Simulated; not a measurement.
# LiZn15O16, r2SCAN: a self-consistent calculation at fixed positions

Program: an electronic-structure code (development build), plane waves with its own PAW datasets. The cell is a crystal's, with a point defect. It was generated, and needn't be a real material.

## Input

Lengths are in Å, energies in eV and positions fractional. Keys for the starting density, mixing and convergence are left out.

```yaml
crystal:
  lattice:
    - [6.55962855, 0.0, 0.0]
    - [-3.27981427, 5.68080496, 0.0]
    - [0.0, 0.0, 10.5938001]
  atoms:
    - { symbol: Li, position: [0.166666667, 0.833333333, 0.0] }
    - { symbol: Zn, position: [0.166666667, 0.833333333, 0.5] }
    - { symbol: Zn, position: [0.166666667, 0.333333333, 0.0] }
    - { symbol: Zn, position: [0.166666667, 0.333333333, 0.5] }
    - { symbol: Zn, position: [0.666666667, 0.833333333, 0.0] }
    - { symbol: Zn, position: [0.666666667, 0.833333333, 0.5] }
    - { symbol: Zn, position: [0.666666667, 0.333333333, 0.0] }
    - { symbol: Zn, position: [0.666666667, 0.333333333, 0.5] }
    - { symbol: Zn, position: [0.333333333, 0.666666667, 0.25] }
    - { symbol: Zn, position: [0.333333333, 0.666666667, 0.75] }
    - { symbol: Zn, position: [0.333333333, 0.166666667, 0.25] }
    - { symbol: Zn, position: [0.333333333, 0.166666667, 0.75] }
    - { symbol: Zn, position: [0.833333333, 0.666666667, 0.25] }
    - { symbol: Zn, position: [0.833333333, 0.666666667, 0.75] }
    - { symbol: Zn, position: [0.833333333, 0.166666667, 0.25] }
    - { symbol: Zn, position: [0.833333333, 0.166666667, 0.75] }
    - { symbol: O, position: [0.166666667, 0.833333333, 0.198943546], spin: 0.25 }
    - { symbol: O, position: [0.166666667, 0.833333333, 0.6895] }
    - { symbol: O, position: [0.166666667, 0.333333333, 0.1895] }
    - { symbol: O, position: [0.166666667, 0.333333333, 0.6895] }
    - { symbol: O, position: [0.666666667, 0.833333333, 0.1895] }
    - { symbol: O, position: [0.666666667, 0.833333333, 0.6895] }
    - { symbol: O, position: [0.666666667, 0.333333333, 0.1895] }
    - { symbol: O, position: [0.666666667, 0.333333333, 0.6895] }
    - { symbol: O, position: [0.333333333, 0.666666667, 0.4395] }
    - { symbol: O, position: [0.341673891, 0.658326109, 0.936472378], spin: 0.25 }
    - { symbol: O, position: [0.333333333, 0.166666667, 0.4395] }
    - { symbol: O, position: [0.341673891, 0.183347782, 0.936472378], spin: 0.25 }
    - { symbol: O, position: [0.833333333, 0.666666667, 0.4395] }
    - { symbol: O, position: [0.816652218, 0.658326109, 0.936472378], spin: 0.25 }
    - { symbol: O, position: [0.833333333, 0.166666667, 0.4395] }
    - { symbol: O, position: [0.833333333, 0.166666667, 0.9395] }
kpoints:
  mp_grid: { grid: [3, 3, 2], shift: [0.0, 0.0, 0.5] }
magnetization:
  spin_polarized: true
scf:
  occupations: { method: fermi_dirac }
hamiltonian:
  pseudopotentials: { kind: paw }
  xc: r2scan
basis:
  ecutwfc: 500
```

## Result

- Free energy: -59197.0565 eV per cell, -1849.9080 eV per atom (its zero depends on the PAW datasets)
- Energy extrapolated to zero smearing: -59196.9440 eV per cell
- Valence electrons: 279
- k-points at the start of the run: 4
- Spin: collinear, with every site's spin moment under 0.01 μB

Electrons near each atom are the smooth valence density's integral over a sphere (radii in Å: Li 1.40, Zn 1.40, O 0.95). The spheres may overlap, only waves up to 11 Å⁻¹ are summed, and the values aren't ionic charges.

| Atom | Electrons |
|---|---|
| Li 1 | 3.01 |
| Zn 2 | 11.65 |
| Zn 3 | 11.72 |
| Zn 4 | 11.65 |
| Zn 5 | 11.72 |
| Zn 6 | 11.65 |
| Zn 7 | 11.72 |
| Zn 8 | 11.65 |
| Zn 9 | 11.68 |
| Zn 10 | 11.68 |
| Zn 11 | 11.68 |
| Zn 12 | 11.68 |
| Zn 13 | 11.68 |
| Zn 14 | 11.68 |
| Zn 15 | 11.65 |
| Zn 16 | 11.65 |
| O 17 | 5.70 |
| O 18 | 5.72 |
| O 19 | 5.72 |
| O 20 | 5.72 |
| O 21 | 5.72 |
| O 22 | 5.72 |
| O 23 | 5.72 |
| O 24 | 5.72 |
| O 25 | 5.72 |
| O 26 | 5.69 |
| O 27 | 5.72 |
| O 28 | 5.69 |
| O 29 | 5.72 |
| O 30 | 5.69 |
| O 31 | 5.72 |
| O 32 | 5.71 |

Long-wave Fourier components of the smooth valence density, as its integral over the cell times exp(-iG·r), in electrons:

| h k l | d, Å | Re | Im |
|---|---|---|---|
| 0 0 1 | 10.594 | -9.10 | 0.20 |
| 0 1 0 | 5.681 | -5.08 | -7.49 |
| 1 0 0 | 5.681 | -5.08 | 7.49 |
| 1 -1 0 | 5.681 | 5.08 | 7.49 |
| 0 0 2 | 5.297 | -8.79 | 1.02 |
| 0 1 1 | 5.006 | -4.75 | -8.12 |
| 0 1 -1 | 5.006 | -5.27 | -7.04 |
| 1 0 1 | 5.006 | -5.27 | 7.04 |
| 1 0 -1 | 5.006 | -4.75 | 8.12 |
| 1 -1 1 | 5.006 | 4.75 | 8.12 |
| 1 -1 -1 | 5.006 | 5.27 | 7.04 |
| 0 1 2 | 3.874 | -4.61 | -7.68 |
| 0 1 -2 | 3.874 | -4.29 | -6.58 |
| 1 0 2 | 3.874 | -4.29 | 6.58 |

This state isn't known to be the ground state.
